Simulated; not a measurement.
# Ta2S6Ag2, r2SCAN: a self-consistent calculation at fixed positions

Program: an electronic-structure code (development build), plane waves with its own PAW datasets. The cell matches entry 1509528 of the Crystallography Open Database, at 0.988 times its volume per atom.

## Input

Lengths are in Å, energies in eV and positions fractional. Keys for the starting density, mixing and convergence are left out.

```yaml
crystal:
  lattice:
    - [1.68100164, 7.00228938, 0.0]
    - [1.68100164, -7.00228938, 0.0]
    - [0.0, 0.0, -7.71761771]
  atoms:
    - { symbol: Ta, position: [0.2621, 0.7379, 0.75] }
    - { symbol: Ta, position: [0.7379, 0.2621, 0.25] }
    - { symbol: S, position: [0.893, 0.107, 0.75] }
    - { symbol: S, position: [0.107, 0.893, 0.25] }
    - { symbol: Ag, position: [0.0, 0.0, 0.5] }
    - { symbol: Ag, position: [0.0, 0.0, 0.0] }
    - { symbol: S, position: [0.672, 0.328, 0.575] }
    - { symbol: S, position: [0.328, 0.672, 0.075] }
    - { symbol: S, position: [0.328, 0.672, 0.425] }
    - { symbol: S, position: [0.672, 0.328, 0.925] }
kpoints:
  mp_grid: { grid: [6, 6, 3], shift: [0.5, 0.5, 0.5] }
magnetization:
  spin_polarized: false
scf:
  occupations: { method: cold, width: 0.0129 }
  lower_state_search: "off"
hamiltonian:
  pseudopotentials: { kind: paw }
  xc: r2scan
basis:
  ecutwfc: 500
```

## Result

- Free energy: -40539.2905 eV per cell, -4053.9291 eV per atom (its zero depends on the PAW datasets)
- Energy extrapolated to zero smearing: -40539.2905 eV per cell
- Valence electrons: 100
- k-points at the start of the run: 24
- Spin: not polarised

Electrons near each atom are the smooth valence density's integral over a sphere (radii in Å: Ta 1.40, S 1.32, Ag 1.40). The spheres may overlap, only waves up to 11 Å⁻¹ are summed, and the values aren't ionic charges.

| Atom | Electrons |
|---|---|
| Ta 1 | 11.25 |
| Ta 2 | 11.25 |
| S 3 | 5.57 |
| S 4 | 5.57 |
| Ag 5 | 18.03 |
| Ag 6 | 18.03 |
| S 7 | 5.49 |
| S 8 | 5.49 |
| S 9 | 5.49 |
| S 10 | 5.49 |

Long-wave Fourier components of the smooth valence density, as its integral over the cell times exp(-iG·r), in electrons:

| h k l | d, Å | Re | Im |
|---|---|---|---|
| 1 -1 0 | 7.002 | 3.64 | 0.00 |
| 1 -1 1 | 5.186 | -5.04 | 0.00 |
| 1 -1 -1 | 5.186 | 5.04 | 0.00 |
| 0 0 2 | 3.859 | 14.1 | 0.00 |
| 2 -2 0 | 3.501 | 31.5 | 0.00 |
| 1 -1 2 | 3.380 | 36.4 | 0.00 |
| 1 -1 -2 | 3.380 | 36.4 | 0.00 |
| 0 1 0 | 3.269 | 24.7 | 0.00 |
| 1 0 0 | 3.269 | 24.7 | 0.00 |
| 2 -2 1 | 3.188 | -3.18 | 0.00 |
| 2 -2 -1 | 3.188 | 3.18 | 0.00 |
| 0 1 1 | 3.010 | -5.45 | 0.00 |
| 0 1 -1 | 3.010 | 5.45 | 0.00 |
| 1 0 1 | 3.010 | 5.45 | 0.00 |

This state isn't known to be the ground state.
